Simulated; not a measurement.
# Ba2BiYO6, r2SCAN: a self-consistent calculation at fixed positions

Program: an electronic-structure code (development build), plane waves with its own PAW datasets. The cell is strained, with displaced atoms. It was generated, and needn't be a real material.

## Input

Lengths are in Å, energies in eV and positions fractional. Keys for the starting density, mixing and convergence are left out.

```yaml
crystal:
  lattice:
    - [0.009115, 4.401267, 4.182517]
    - [4.206992, 0.001604, 4.190028]
    - [4.239308, 4.441094, -0.030713]
  atoms:
    - { symbol: Ba, position: [0.237594, 0.257676, 0.265431] }
    - { symbol: Ba, position: [0.750615, 0.757695, 0.727684] }
    - { symbol: Bi, position: [0.979156, 0.000617, 0.986691] }
    - { symbol: "Y", position: [0.469422, 0.526536, 0.491332] }
    - { symbol: O, position: [0.742739, 0.247231, 0.259028] }
    - { symbol: O, position: [0.251132, 0.739287, 0.26691] }
    - { symbol: O, position: [0.254352, 0.740612, 0.740469] }
    - { symbol: O, position: [0.757531, 0.229854, 0.774739] }
    - { symbol: O, position: [0.22487, 0.233354, 0.782462] }
    - { symbol: O, position: [0.751941, 0.764544, 0.230077] }
kpoints:
  mp_grid: { grid: [4, 4, 4], shift: [0.0, 0.0, 0.0] }
magnetization:
  spin_polarized: false
scf:
  occupations: { method: fermi_dirac }
  lower_state_search: "off"
hamiltonian:
  pseudopotentials: { kind: paw }
  xc: r2scan
basis:
  ecutwfc: 500
```

## Result

- Free energy: -31620.5343 eV per cell, -3162.0534 eV per atom (its zero depends on the PAW datasets)
- Energy extrapolated to zero smearing: -31620.5343 eV per cell
- Valence electrons: 82
- k-points at the start of the run: 36
- Spin: not polarised

Electrons near each atom are the smooth valence density's integral over a sphere (radii in Å: Ba 1.40, Bi 1.40, Y 1.40, O 0.95). The spheres may overlap, only waves up to 11 Å⁻¹ are summed, and the values aren't ionic charges.

| Atom | Electrons |
|---|---|
| Ba 1 | 7.33 |
| Ba 2 | 7.33 |
| Bi 3 | 13.40 |
| Y 4 | 9.60 |
| O 5 | 5.69 |
| O 6 | 5.73 |
| O 7 | 5.78 |
| O 8 | 5.77 |
| O 9 | 5.72 |
| O 10 | 5.78 |

Long-wave Fourier components of the smooth valence density, as the integral over the cell of the density times exp(-iG·r), in electrons:

| h k l | d, Å | Re | Im |
|---|---|---|---|
| 0 0 1 | 4.978 | 3.17 | 0.30 |
| 1 1 1 | 4.930 | 3.91 | 1.56 |
| 0 1 0 | 4.928 | 4.55 | 1.26 |
| 1 0 0 | 4.918 | 4.58 | 0.02 |
| 1 0 1 | 4.420 | 17.0 | 5.56 |
| 0 1 1 | 4.218 | 17.1 | -0.84 |
| 1 1 0 | 4.202 | 17.3 | 2.01 |
| 1 1 2 | 3.066 | 10.7 | 4.58 |
| 0 1 -1 | 3.059 | 11.5 | -4.55 |
| 1 -1 0 | 3.037 | 10.6 | 5.57 |
| 2 1 1 | 3.032 | 10.4 | 4.72 |
| 1 0 -1 | 2.985 | 10.8 | 1.09 |
| 1 2 1 | 2.969 | 10.5 | -0.02 |
| 1 0 2 | 2.656 | 3.94 | 0.84 |

This state isn't known to be the ground state.
